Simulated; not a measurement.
# N2Cl2Rb2Pt3S4, a composed functional: a self-consistent calculation at fixed positions

Program: an electronic-structure code (development build), plane waves with its own PAW datasets. The cell is a stack of two films. It was generated, and needn't be a real material.

## Input

Lengths are in Å, energies in eV and positions fractional. Keys for the starting density, mixing and convergence are left out.

```yaml
crystal:
  lattice:
    - [5.920342, -0.083126, 0.087156]
    - [2.837932, 5.135455, -0.091218]
    - [0.182292, -0.322008, 11.910876]
  atoms:
    - { symbol: "N", position: [0.503256, 0.732498, 0.035548] }
    - { symbol: "N", position: [0.177453, 0.395006, 0.203193] }
    - { symbol: Cl, position: [0.875339, 0.003755, 0.1198] }
    - { symbol: Cl, position: [0.546224, 0.652057, 0.259096] }
    - { symbol: Rb, position: [0.34445, 0.611205, 0.460181] }
    - { symbol: Rb, position: [0.350866, 0.566263, 0.857803] }
    - { symbol: Pt, position: [0.84209, 0.100714, 0.676767] }
    - { symbol: S, position: [0.059524, 0.213785, 0.814821] }
    - { symbol: S, position: [0.688047, 0.94624, 0.816064] }
    - { symbol: S, position: [0.694141, 0.935248, 0.509517] }
    - { symbol: S, position: [0.056197, 0.194352, 0.516643] }
    - { symbol: Pt, position: [0.378344, 0.124783, 0.64792] }
    - { symbol: Pt, position: [0.885617, 0.549056, 0.641913] }
kpoints:
  mp_grid: { grid: [4, 4, 2], shift: [0.5, 0.0, 0.0] }
magnetization:
  spin_polarized: false
scf:
  occupations: { method: fermi_dirac, width: 0.0178 }
  lower_state_search: "off"
hamiltonian:
  pseudopotentials: { kind: paw }
  xc: { exchange: { rpbe: 0.4, slater: 0.6 }, correlation: vwn5 }
basis:
  ecutwfc: 420
```

## Result

- Free energy: -50104.6720 eV per cell, -3854.2055 eV per atom (its zero depends on the PAW datasets)
- Energy extrapolated to zero smearing: -50104.6528 eV per cell
- Valence electrons: 120
- k-points at the start of the run: 16
- Spin: not polarised

Electrons near each atom are the smooth valence density's integral over a sphere (radii in Å: N 1.02, Cl 1.28, Rb 1.40, Pt 1.40, S 1.32). The spheres may overlap, only waves up to 11 Å⁻¹ are summed, and the values aren't ionic charges.

| Atom | Electrons |
|---|---|
| N 1 | 4.05 |
| N 2 | 3.98 |
| Cl 3 | 5.90 |
| Cl 4 | 5.99 |
| Rb 5 | 7.51 |
| Rb 6 | 7.48 |
| Pt 7 | 17.13 |
| S 8 | 5.19 |
| S 9 | 5.23 |
| S 10 | 5.30 |
| S 11 | 5.39 |
| Pt 12 | 17.06 |
| Pt 13 | 16.87 |

Long-wave Fourier components of the smooth valence density, as its integral over the cell times exp(-iG·r), in electrons:

| h k l | d, Å | Re | Im |
|---|---|---|---|
| 0 0 1 | 11.895 | -27.8 | 41.6 |
| 0 0 2 | 5.947 | -14.9 | -36.8 |
| 1 0 0 | 5.217 | 2.41 | 8.23 |
| 0 1 0 | 5.169 | 6.71 | -7.22 |
| 1 1 0 | 5.055 | -7.00 | -1.47 |
| 1 0 1 | 4.870 | -14.5 | 6.06 |
| 0 1 -1 | 4.834 | -19.4 | -3.23 |
| 1 0 -1 | 4.689 | 4.21 | -12.6 |
| 1 1 -1 | 4.655 | 14.8 | 12.7 |
| 0 1 1 | 4.653 | 14.7 | 20.9 |
| 1 1 1 | 4.650 | 9.21 | -9.45 |
| 1 0 2 | 4.026 | 9.86 | -19.9 |
| 0 1 -2 | 4.007 | 12.0 | 23.4 |
| 0 0 3 | 3.965 | 12.3 | 7.17 |

This state isn't known to be the ground state.
